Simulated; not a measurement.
# AuCrS2, a composed functional: a self-consistent calculation at fixed positions

Program: an electronic-structure code (development build), plane waves with its own PAW datasets. The cell is strained, with displaced atoms. It was generated, and needn't be a real material.

## Input

Lengths are in Å, energies in eV and positions fractional. Keys for the starting density, mixing and convergence are left out.

```yaml
crystal:
  lattice:
    - [1.729202, 2.864604, 0.015944]
    - [-1.763919, 2.884648, 0.065504]
    - [-1.854166, 1.064838, 7.286027]
  atoms:
    - { symbol: Au, position: [0.827343, 0.352101, 0.500633] }
    - { symbol: Cr, position: [0.33573, 0.343646, 0.996718], spin: 3.0 }
    - { symbol: S, position: [0.937588, 0.11341, 0.818464] }
    - { symbol: S, position: [0.729642, 0.542908, 0.181705] }
kpoints:
  mp_grid: { grid: [6, 6, 3], shift: [0, 0, 0] }
magnetization:
  spin_polarized: true
scf:
  occupations: { method: fermi_dirac }
hamiltonian:
  pseudopotentials: { kind: paw }
  xc:
    exchange: pbe
    correlation: pbe
    exx: { coeff: 0.184, omega: 0.218 }
basis:
  ecutwfc: 420
```

## Result

- Free energy: -18335.7734 eV per cell, -4583.9434 eV per atom (its zero depends on the PAW datasets)
- Energy extrapolated to zero smearing: -18335.7732 eV per cell
- Valence electrons: 45
- k-points at the start of the run: 56
- Spin: collinear
- Total spin moment of the cell: about 3.0 μB

Electrons near each atom are the smooth valence density's integral over a sphere (radii in Å: Au 1.40, Cr 1.40, S 1.32). The spheres may overlap, only waves up to 11 Å⁻¹ are summed, and the values aren't ionic charges. The spin moments are the program's own, from other spheres that don't overlap.

| Atom | Electrons | Spin moment, μB |
|---|---|---|
| Au 1 | 17.90 | 0.00 |
| Cr 2 | 13.58 | 2.68 |
| S 3 | 5.63 | -0.05 |
| S 4 | 5.59 | -0.05 |

Long-wave Fourier components of the smooth valence density, as its integral over the cell times exp(-iG·r), in electrons:

| h k l | d, Å | Re | Im |
|---|---|---|---|
| 0 0 1 | 7.243 | -0.16 | 0.33 |
| 0 0 2 | 3.622 | 19.5 | 0.32 |
| 0 1 1 | 2.987 | 3.94 | 5.09 |
| 1 0 0 | 2.938 | 2.64 | 5.68 |
| 1 0 -1 | 2.872 | -10.5 | -18.6 |
| 0 1 0 | 2.863 | -12.2 | -17.4 |
| 1 1 0 | 2.839 | 2.81 | -4.97 |
| 1 1 1 | 2.797 | -9.27 | 18.9 |
| 0 1 2 | 2.669 | -9.05 | -12.4 |
| 1 0 1 | 2.595 | -7.20 | -13.2 |
| 1 1 -1 | 2.512 | -5.87 | 13.5 |
| 1 0 -2 | 2.463 | -1.70 | -1.15 |
| 1 1 2 | 2.428 | -1.45 | 1.28 |
| 0 1 -1 | 2.425 | -0.48 | -1.80 |

This state isn't known to be the ground state.
